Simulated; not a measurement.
# Pb4As2O6Cl4, BLYP: a self-consistent calculation at fixed positions

Program: an electronic-structure code (development build), plane waves with its own PAW datasets. The cell is strained, with displaced atoms. It was generated, and needn't be a real material.

## Input

Lengths are in Å, energies in eV and positions fractional. Keys for the starting density, mixing and convergence are left out.

```yaml
crystal:
  lattice:
    - [6.369014, 0.081468, 0.025484]
    - [0.07022, 5.517678, 0.031871]
    - [-0.074251, 0.052181, 9.382033]
  atoms:
    - { symbol: Pb, position: [0.277615, 0.259639, 0.443196] }
    - { symbol: Pb, position: [0.720836, 0.724077, 0.557331] }
    - { symbol: Pb, position: [0.534532, 0.239325, 0.837114] }
    - { symbol: Pb, position: [0.46237, 0.757002, 0.17137] }
    - { symbol: As, position: [0.778931, 0.244078, 0.315982] }
    - { symbol: As, position: [0.2124, 0.735262, 0.684861] }
    - { symbol: O, position: [0.73428, 0.247922, 0.126612] }
    - { symbol: O, position: [0.25834, 0.74941, 0.876927] }
    - { symbol: O, position: [0.599238, 0.005259, 0.352452] }
    - { symbol: O, position: [0.396481, 0.519174, 0.647549] }
    - { symbol: O, position: [0.388993, 0.99929, 0.644433] }
    - { symbol: O, position: [0.592867, 0.487902, 0.356151] }
    - { symbol: Cl, position: [0.242395, 0.236273, 0.090267] }
    - { symbol: Cl, position: [0.779733, 0.751114, 0.902482] }
    - { symbol: Cl, position: [0.886735, 0.23926, 0.667319] }
    - { symbol: Cl, position: [0.118077, 0.749218, 0.332707] }
kpoints:
  mp_grid: { grid: [3, 3, 2], shift: [0.5, 0.5, 0.0] }
magnetization:
  spin_polarized: false
scf:
  occupations: { method: fermi_dirac }
  lower_state_search: "off"
hamiltonian:
  pseudopotentials: { kind: paw }
  xc: blyp
basis:
  ecutwfc: 420
```

## Result

- Free energy: -65227.7607 eV per cell, -4076.7350 eV per atom (its zero depends on the PAW datasets)
- Energy extrapolated to zero smearing: -65227.5948 eV per cell
- Valence electrons: 150
- k-points at the start of the run: 10
- Spin: not polarised

Electrons near each atom are the smooth valence density's integral over a sphere (radii in Å: Pb 1.40, As 1.40, O 0.95, Cl 1.28). The spheres may overlap, only waves up to 11 Å⁻¹ are summed, and the values aren't ionic charges.

| Atom | Electrons |
|---|---|
| Pb 1 | 11.81 |
| Pb 2 | 11.80 |
| Pb 3 | 11.76 |
| Pb 4 | 11.81 |
| As 5 | 15.05 |
| As 6 | 15.14 |
| O 7 | 5.53 |
| O 8 | 5.50 |
| O 9 | 5.71 |
| O 10 | 5.79 |
| O 11 | 5.64 |
| O 12 | 5.71 |
| Cl 13 | 6.11 |
| Cl 14 | 6.09 |
| Cl 15 | 6.22 |
| Cl 16 | 6.23 |

Long-wave Fourier components of the smooth valence density, as its integral over the cell times exp(-iG·r), in electrons:

| h k l | d, Å | Re | Im |
|---|---|---|---|
| 0 0 1 | 9.382 | -24.0 | -0.10 |
| 1 0 0 | 6.367 | -29.9 | -0.98 |
| 0 1 0 | 5.516 | -0.91 | -0.04 |
| 1 0 -1 | 5.279 | -18.3 | -1.89 |
| 1 0 1 | 5.258 | 14.5 | 1.99 |
| 0 1 1 | 4.779 | -13.8 | -2.04 |
| 0 1 -1 | 4.732 | 20.3 | 1.34 |
| 0 0 2 | 4.691 | -18.1 | 0.73 |
| 1 1 0 | 4.223 | 15.8 | 1.77 |
| 1 -1 0 | 4.117 | -16.4 | -0.89 |
| 1 1 1 | 3.860 | -6.99 | 0.42 |
| 1 1 -1 | 3.842 | 17.0 | 1.70 |
| 1 -1 -1 | 3.786 | -18.7 | -1.42 |
| 1 0 -2 | 3.784 | 17.0 | 0.31 |

This state isn't known to be the ground state.
